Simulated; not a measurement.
# LaN2, r2SCAN: a self-consistent calculation at fixed positions

Program: an electronic-structure code (development build), plane waves with its own PAW datasets. The cell is a known structure type with other elements put in, at an estimated volume. It was generated, and needn't be a real material.

## Input

Lengths are in Å, energies in eV and positions fractional. Keys for the starting density, mixing and convergence are left out.

```yaml
crystal:
  lattice:
    - [0.0, 2.918769, 2.918769]
    - [2.918769, 0.0, 2.918769]
    - [2.918769, 2.918769, 0.0]
  atoms:
    - { symbol: La, position: [0.0, 0.0, 0.0] }
    - { symbol: "N", position: [0.25, 0.25, 0.25] }
    - { symbol: "N", position: [0.75, 0.75, 0.75] }
kpoints:
  mp_grid: { grid: [5, 5, 5], shift: [0.0, 0.0, 0.0] }
magnetization:
  spin_polarized: false
scf:
  occupations: { method: fermi_dirac }
  lower_state_search: "off"
hamiltonian:
  pseudopotentials: { kind: paw }
  xc: r2scan
basis:
  ecutwfc: 500
```

## Result

- Free energy: -7033.0554 eV per cell, -2344.3518 eV per atom (its zero depends on the PAW datasets)
- Energy extrapolated to zero smearing: -7032.9910 eV per cell
- Valence electrons: 21
- k-points at the start of the run: 10
- Spin: not polarised

Electrons near each atom are the smooth valence density's integral over a sphere (radii in Å: La 1.40, N 1.02). The spheres may overlap, only waves up to 11 Å⁻¹ are summed, and the values aren't ionic charges.

| Atom | Electrons |
|---|---|
| La 1 | 8.28 |
| N 2 | 4.53 |
| N 3 | 4.53 |

Long-wave Fourier components of the smooth valence density, as its integral over the cell times exp(-iG·r), in electrons:

| h k l | d, Å | Re | Im |
|---|---|---|---|
| 0 0 1 | 3.370 | 4.83 | 0.00 |
| 0 1 0 | 3.370 | 4.83 | 0.00 |
| 1 0 0 | 3.370 | 4.83 | 0.00 |
| 1 1 1 | 3.370 | 4.83 | 0.00 |
| 0 1 1 | 2.919 | -2.75 | 0.00 |
| 1 0 1 | 2.919 | -2.75 | 0.00 |
| 1 1 0 | 2.919 | -2.75 | 0.00 |
| 0 1 -1 | 2.064 | 5.79 | 0.00 |
| 1 0 -1 | 2.064 | 5.79 | 0.00 |
| 1 1 2 | 2.064 | 5.79 | 0.00 |
| 1 2 1 | 2.064 | 5.79 | 0.00 |
| 1 -1 0 | 2.064 | 5.79 | 0.00 |
| 2 1 1 | 2.064 | 5.79 | 0.00 |
| 0 2 1 | 1.760 | 0.74 | 0.00 |

This state isn't known to be the ground state.
